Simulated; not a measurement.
# Sb2Te2Sm2, PBE0: a self-consistent calculation at fixed positions

Program: an electronic-structure code (development build), plane waves with its own PAW datasets. The cell is a known structure type with other elements put in, at an estimated volume. It was generated, and needn't be a real material.

## Input

Lengths are in Å, energies in eV and positions fractional. Keys for the starting density, mixing and convergence are left out.

```yaml
crystal:
  lattice:
    - [4.464697, 0.0, 0.0]
    - [0.0, 4.464697, 0.0]
    - [0.0, 0.0, 9.363612]
  atoms:
    - { symbol: Sb, position: [0.0, 0.0, 0.0] }
    - { symbol: Sb, position: [0.5, 0.5, 0.0] }
    - { symbol: Te, position: [0.0, 0.5, 0.6289] }
    - { symbol: Te, position: [0.5, 0.0, 0.3711] }
    - { symbol: Sm, position: [0.0, 0.5, 0.2685], spin: 5.0 }
    - { symbol: Sm, position: [0.5, 0.0, 0.7315], spin: -5.0 }
kpoints:
  mp_grid: { grid: [4, 4, 2], shift: [0, 0, 0] }
magnetization:
  spin_polarized: true
scf:
  occupations: { method: fermi_dirac, width: 0.032 }
hamiltonian:
  pseudopotentials: { kind: paw }
  xc: pbe0
basis:
  ecutwfc: 420
```

## Result

- Free energy: -43439.7654 eV per cell, -7239.9609 eV per atom (its zero depends on the PAW datasets)
- Energy extrapolated to zero smearing: -43439.7654 eV per cell
- Valence electrons: 94
- k-points at the start of the run: 12
- Spin: collinear
- Total spin moment of the cell: about 0.0 μB

Electrons near each atom are the smooth valence density's integral over a sphere (radii in Å: Sb 1.40, Te 1.40, Sm 1.40). The spheres may overlap, only waves up to 11 Å⁻¹ are summed, and the values aren't ionic charges. The spin moments are the program's own, from other spheres that don't overlap.

| Atom | Electrons | Spin moment, μB |
|---|---|---|
| Sb 1 | 13.05 | 0.00 |
| Sb 2 | 13.04 | 0.00 |
| Te 3 | 14.16 | 0.06 |
| Te 4 | 14.16 | -0.06 |
| Sm 5 | 13.47 | 5.21 |
| Sm 6 | 13.47 | -5.21 |

Long-wave Fourier components of the smooth valence density, as its integral over the cell times exp(-iG·r), in electrons:

| h k l | d, Å | Re | Im |
|---|---|---|---|
| 0 0 1 | 9.364 | 3.90 | 0.00 |
| 0 0 2 | 4.682 | -0.87 | 0.00 |
| 0 1 1 | 4.030 | 0.00 | 4.50 |
| 0 1 -1 | 4.030 | 0.00 | -4.50 |
| 1 0 1 | 4.030 | 0.00 | -4.50 |
| 1 0 -1 | 4.030 | 0.00 | 4.50 |
| 0 1 2 | 3.231 | 0.01 | 15.9 |
| 0 1 -2 | 3.231 | 0.01 | -15.9 |
| 1 0 2 | 3.231 | 0.00 | -15.9 |
| 1 0 -2 | 3.231 | 0.00 | 15.9 |
| 1 1 0 | 3.157 | -19.0 | 0.00 |
| 1 -1 0 | 3.157 | -19.0 | 0.00 |
| 0 0 3 | 3.121 | 38.7 | 0.00 |
| 1 1 1 | 2.992 | 32.6 | 0.00 |

This state isn't known to be the ground state. A hybrid can settle in a wrong state on a partly filled d or f shell, so these values are doubtful.
